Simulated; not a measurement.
# Ce2Cr2Ge6, PBE: a self-consistent calculation at fixed positions

Program: an electronic-structure code (development build), plane waves with its own PAW datasets. The cell matches entry 4002000 of the Crystallography Open Database, at 0.982 times its volume per atom.

## Input

Lengths are in Å, energies in eV and positions fractional. Keys for the starting density, mixing and convergence are left out.

```yaml
crystal:
  lattice:
    - [6.111985, 0.0, 0.0]
    - [-3.055993, 5.293138, 0.0]
    - [0.0, 0.0, 5.68683]
  atoms:
    - { symbol: Ce, position: [0.3333, 0.6667, 0.75] }
    - { symbol: Ce, position: [0.6666, 0.3333, 0.25] }
    - { symbol: Cr, position: [0.0, 0.0, 0.0] }
    - { symbol: Cr, position: [0.0, 0.0, 0.5] }
    - { symbol: Ge, position: [0.19308, 0.3862, 0.25] }
    - { symbol: Ge, position: [0.80688, 0.19308, 0.75] }
    - { symbol: Ge, position: [0.6138, 0.80688, 0.25] }
    - { symbol: Ge, position: [0.80692, 0.6138, 0.75] }
    - { symbol: Ge, position: [0.19312, 0.80692, 0.25] }
    - { symbol: Ge, position: [0.3862, 0.19312, 0.75] }
kpoints:
  mp_grid: { grid: [4, 4, 3], shift: [0.0, 0.0, 0.0] }
magnetization:
  spin_polarized: false
scf:
  occupations: { method: fermi_dirac }
  lower_state_search: "off"
hamiltonian:
  pseudopotentials: { kind: paw }
  xc: pbe
basis:
  ecutwfc: 420
```

## Result

- Free energy: -45680.7867 eV per cell, -4568.0787 eV per atom (its zero depends on the PAW datasets)
- Energy extrapolated to zero smearing: -45680.5407 eV per cell
- Valence electrons: 136
- k-points at the start of the run: 20
- Spin: not polarised

Electrons near each atom are the smooth valence density's integral over a sphere (radii in Å: Ce 1.40, Cr 1.40, Ge 1.40). The spheres may overlap, only waves up to 11 Å⁻¹ are summed, and the values aren't ionic charges.

| Atom | Electrons |
|---|---|
| Ce 1 | 9.37 |
| Ce 2 | 9.37 |
| Cr 3 | 13.62 |
| Cr 4 | 13.62 |
| Ge 5 | 13.17 |
| Ge 6 | 13.17 |
| Ge 7 | 13.17 |
| Ge 8 | 13.17 |
| Ge 9 | 13.17 |
| Ge 10 | 13.17 |

Long-wave Fourier components of the smooth valence density, as its integral over the cell times exp(-iG·r), in electrons:

| h k l | d, Å | Re | Im |
|---|---|---|---|
| 0 1 0 | 5.293 | 14.5 | 0.00 |
| 1 -1 0 | 5.293 | 14.5 | 0.00 |
| 1 0 0 | 5.293 | 14.5 | 0.00 |
| 0 1 1 | 3.874 | 15.5 | 0.00 |
| 0 1 -1 | 3.874 | -15.5 | 0.00 |
| 1 -1 1 | 3.874 | 15.5 | 0.00 |
| 1 -1 -1 | 3.874 | -15.5 | 0.00 |
| 1 0 1 | 3.874 | -15.5 | 0.00 |
| 1 0 -1 | 3.874 | 15.5 | 0.00 |
| 1 -2 0 | 3.056 | 13.5 | 0.00 |
| 1 1 0 | 3.056 | 13.5 | 0.00 |
| 2 -1 0 | 3.056 | 13.5 | 0.01 |
| 0 0 2 | 2.843 | -46.3 | 0.00 |
| 0 2 0 | 2.647 | -10.9 | 0.00 |

This state isn't known to be the ground state.
